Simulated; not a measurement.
# Se6Rb4, PBE: a self-consistent calculation at fixed positions

Program: an electronic-structure code (development build), plane waves with its own PAW datasets. The cell is a known structure type with other elements put in, then strained and with its atoms displaced. It was generated, and needn't be a real material.

## Input

Lengths are in Å, energies in eV and positions fractional. Keys for the starting density, mixing and convergence are left out.

```yaml
crystal:
  lattice:
    - [4.011694, 5.696403, 0.001203]
    - [4.017018, -5.700157, 0.000189]
    - [-0.001464, -0.000752, -8.445685]
  atoms:
    - { symbol: Se, position: [0.787273, 0.198159, 0.995204] }
    - { symbol: Se, position: [0.208398, 0.783361, 0.50759] }
    - { symbol: Rb, position: [0.112842, 0.891634, 0.047585] }
    - { symbol: Rb, position: [0.896402, 0.118937, 0.550024] }
    - { symbol: Se, position: [0.050573, 0.367339, 0.139136] }
    - { symbol: Se, position: [0.956805, 0.629659, 0.638558] }
    - { symbol: Se, position: [0.604618, 0.974626, 0.130116] }
    - { symbol: Se, position: [0.409845, 0.056486, 0.650139] }
    - { symbol: Rb, position: [0.581126, 0.445935, 0.30573] }
    - { symbol: Rb, position: [0.41685, 0.562023, 0.819217] }
kpoints:
  mp_grid: { grid: [3, 3, 2], shift: [0.5, 0.0, 0.5] }
magnetization:
  spin_polarized: false
scf:
  occupations: { method: fermi_dirac, width: 0.0275 }
  lower_state_search: "off"
hamiltonian:
  pseudopotentials: { kind: paw }
  xc: pbe
basis:
  ecutwfc: 420
```

## Result

- Free energy: -45888.8095 eV per cell, -4588.8809 eV per atom (its zero depends on the PAW datasets)
- Energy extrapolated to zero smearing: -45888.8095 eV per cell
- Valence electrons: 132
- k-points at the start of the run: 9
- Spin: not polarised

Electrons near each atom are the smooth valence density's integral over a sphere (radii in Å: Se 1.40, Rb 1.40). The spheres may overlap, only waves up to 11 Å⁻¹ are summed, and the values aren't ionic charges.

| Atom | Electrons |
|---|---|
| Se 1 | 15.66 |
| Se 2 | 15.46 |
| Rb 3 | 7.45 |
| Rb 4 | 7.45 |
| Se 5 | 15.18 |
| Se 6 | 15.38 |
| Se 7 | 15.47 |
| Se 8 | 15.05 |
| Rb 9 | 7.44 |
| Rb 10 | 7.45 |

Long-wave Fourier components of the smooth valence density, as the integral over the cell of the density times exp(-iG·r), in electrons:

| h k l | d, Å | Re | Im |
|---|---|---|---|
| 0 0 1 | 8.446 | 2.09 | 2.24 |
| 0 1 0 | 6.566 | 13.5 | -2.59 |
| 1 0 0 | 6.561 | 9.95 | 0.08 |
| 1 -1 0 | 5.698 | -44.4 | 0.83 |
| 0 1 -1 | 5.184 | 15.4 | -26.3 |
| 0 1 1 | 5.184 | -8.83 | -24.3 |
| 1 0 -1 | 5.182 | -11.5 | 22.1 |
| 1 0 1 | 5.180 | 7.98 | 20.5 |
| 1 -1 -1 | 4.724 | -22.2 | 35.8 |
| 1 -1 1 | 4.723 | 21.9 | 32.2 |
| 0 0 2 | 4.223 | 17.6 | -50.0 |
| 1 1 0 | 4.014 | 1.40 | 4.60 |
| 1 1 -1 | 3.626 | 4.51 | -0.27 |
| 1 1 1 | 3.625 | -4.54 | -1.86 |

This state isn't known to be the ground state.
